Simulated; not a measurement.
# Ru2InLu, r2SCAN: a self-consistent calculation at fixed positions

Program: an electronic-structure code (development build), plane waves with its own PAW datasets. The cell is a known structure type with other elements put in, then strained and with its atoms displaced. It was generated, and needn't be a real material.

## Input

Lengths are in Å, energies in eV and positions fractional. Keys for the starting density, mixing and convergence are left out.

```yaml
crystal:
  lattice:
    - [0.09337, 3.378728, 3.391273]
    - [3.33854, 0.116376, 3.368267]
    - [3.322429, 3.339611, 0.132486]
  atoms:
    - { symbol: Ru, position: [0.271943, 0.231268, 0.259398] }
    - { symbol: Ru, position: [0.773446, 0.770733, 0.692704] }
    - { symbol: In, position: [0.01406, 0.016208, 0.020212] }
    - { symbol: Lu, position: [0.506442, 0.526239, 0.483584] }
kpoints:
  mp_grid: { grid: [5, 5, 5], shift: [0.5, 0.0, 0.5] }
magnetization:
  spin_polarized: false
scf:
  occupations: { method: gaussian, width: 0.0241 }
  lower_state_search: "off"
hamiltonian:
  pseudopotentials: { kind: paw }
  xc: r2scan
basis:
  ecutwfc: 500
```

## Result

- Free energy: -32137.4417 eV per cell, -8034.3604 eV per atom (its zero depends on the PAW datasets)
- Energy extrapolated to zero smearing: -32137.4410 eV per cell
- Valence electrons: 70
- k-points at the start of the run: 63
- Spin: not polarised

Electrons near each atom are the smooth valence density's integral over a sphere (radii in Å: Ru 1.40, In 1.40, Lu 1.40). The spheres may overlap, only waves up to 11 Å⁻¹ are summed, and the values aren't ionic charges.

| Atom | Electrons |
|---|---|
| Ru 1 | 15.13 |
| Ru 2 | 15.17 |
| In 3 | 11.72 |
| Lu 4 | 23.13 |

Long-wave Fourier components of the smooth valence density, as its integral over the cell times exp(-iG·r), in electrons:

| h k l | d, Å | Re | Im |
|---|---|---|---|
| 1 1 1 | 3.941 | -8.88 | -0.87 |
| 1 0 0 | 3.795 | -10.3 | -0.03 |
| 0 1 0 | 3.761 | -7.23 | 2.25 |
| 0 0 1 | 3.737 | -15.0 | -3.84 |
| 1 1 0 | 3.309 | 5.18 | -2.15 |
| 1 0 1 | 3.298 | 5.50 | -0.79 |
| 0 1 1 | 3.282 | 5.36 | -6.01 |
| 2 1 1 | 2.392 | 34.9 | -6.57 |
| 1 2 1 | 2.369 | 34.4 | -6.32 |
| 1 1 2 | 2.353 | 33.8 | -0.35 |
| 1 -1 0 | 2.301 | 33.9 | -0.09 |
| 1 0 -1 | 2.293 | 33.1 | -5.84 |
| 0 1 -1 | 2.284 | 32.5 | -5.70 |
| 2 2 1 | 2.042 | -7.39 | 1.41 |

This state isn't known to be the ground state.
